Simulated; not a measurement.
# Sb2Be2Na2Fe2C2O6, r2SCAN: a self-consistent calculation at fixed positions

Program: an electronic-structure code (development build), plane waves with its own PAW datasets. The cell is a stack of two films. It was generated, and needn't be a real material.

## Input

Lengths are in Å, energies in eV and positions fractional. Keys for the starting density, mixing and convergence are left out.

```yaml
crystal:
  lattice:
    - [4.328705, -0.000105, 0.004066]
    - [-2.164262, -3.746929, -0.001819]
    - [0.012983, -0.000791, 13.835491]
  atoms:
    - { symbol: Sb, position: [0.430659, 0.345857, 0.402887] }
    - { symbol: Sb, position: [0.058864, 0.673292, 0.081161] }
    - { symbol: Be, position: [0.397713, 0.330251, 0.084003] }
    - { symbol: Be, position: [0.040826, 0.651296, 0.415262] }
    - { symbol: Na, position: [0.744625, 0.011358, 0.241582] }
    - { symbol: Na, position: [0.7175, 0.9668, 0.561621] }
    - { symbol: Fe, position: [0.945162, 0.823058, 0.869352] }
    - { symbol: Fe, position: [0.303945, 0.550622, 0.69281] }
    - { symbol: C, position: [0.649489, 0.218853, 0.797088] }
    - { symbol: C, position: [0.298949, 0.543813, 0.956065] }
    - { symbol: O, position: [0.931347, 0.197221, 0.790221] }
    - { symbol: O, position: [0.346992, 0.898151, 0.783619] }
    - { symbol: O, position: [0.644121, 0.517335, 0.786207] }
    - { symbol: O, position: [0.007736, 0.528648, 0.950519] }
    - { symbol: O, position: [0.602358, 0.799481, 0.958481] }
    - { symbol: O, position: [0.319633, 0.242678, 0.952525] }
kpoints:
  mp_grid: { grid: [5, 5, 2], shift: [0.0, 0.0, 0.0] }
magnetization:
  spin_polarized: false
scf:
  occupations: { method: fermi_dirac }
  lower_state_search: "off"
hamiltonian:
  pseudopotentials: { kind: paw }
  xc: r2scan
basis:
  ecutwfc: 500
```

## Result

- Free energy: -29036.5046 eV per cell, -1814.7815 eV per atom (its zero depends on the PAW datasets)
- Energy extrapolated to zero smearing: -29036.4169 eV per cell
- Valence electrons: 128
- k-points at the start of the run: 26
- Spin: not polarised

Electrons near each atom are the smooth valence density's integral over a sphere (radii in Å: Sb 1.40, Be 1.31, Na 1.40, Fe 1.40, C 1.06, O 0.95). The spheres may overlap, only waves up to 11 Å⁻¹ are summed, and the values aren't ionic charges.

| Atom | Electrons |
|---|---|
| Sb 1 | 13.24 |
| Sb 2 | 13.60 |
| Be 3 | 2.07 |
| Be 4 | 1.65 |
| Na 5 | 8.21 |
| Na 6 | 8.31 |
| Fe 7 | 17.27 |
| Fe 8 | 15.66 |
| C 9 | 5.67 |
| C 10 | 6.39 |
| O 11 | 6.04 |
| O 12 | 5.96 |
| O 13 | 6.07 |
| O 14 | 6.29 |
| O 15 | 6.15 |
| O 16 | 5.96 |

Long-wave Fourier components of the smooth valence density, as its integral over the cell times exp(-iG·r), in electrons:

| h k l | d, Å | Re | Im |
|---|---|---|---|
| 0 0 1 | 13.835 | 24.1 | 30.5 |
| 0 0 2 | 6.918 | -2.39 | 20.2 |
| 0 0 3 | 4.612 | 0.43 | -8.43 |
| 1 0 0 | 3.748 | 1.41 | -2.57 |
| 1 -1 0 | 3.748 | 7.26 | 8.18 |
| 0 1 0 | 3.747 | -8.24 | 14.5 |
| 1 0 1 | 3.619 | 28.3 | 0.38 |
| 1 -1 1 | 3.619 | -14.0 | -11.4 |
| 0 1 1 | 3.617 | -12.5 | 12.6 |
| 0 1 -1 | 3.617 | 8.17 | 24.5 |
| 1 0 -1 | 3.616 | 17.6 | -3.62 |
| 1 -1 -1 | 3.616 | 0.93 | -16.7 |
| 0 0 4 | 3.459 | -0.26 | 3.93 |
| 1 0 2 | 3.298 | -1.41 | -4.83 |

This state isn't known to be the ground state.
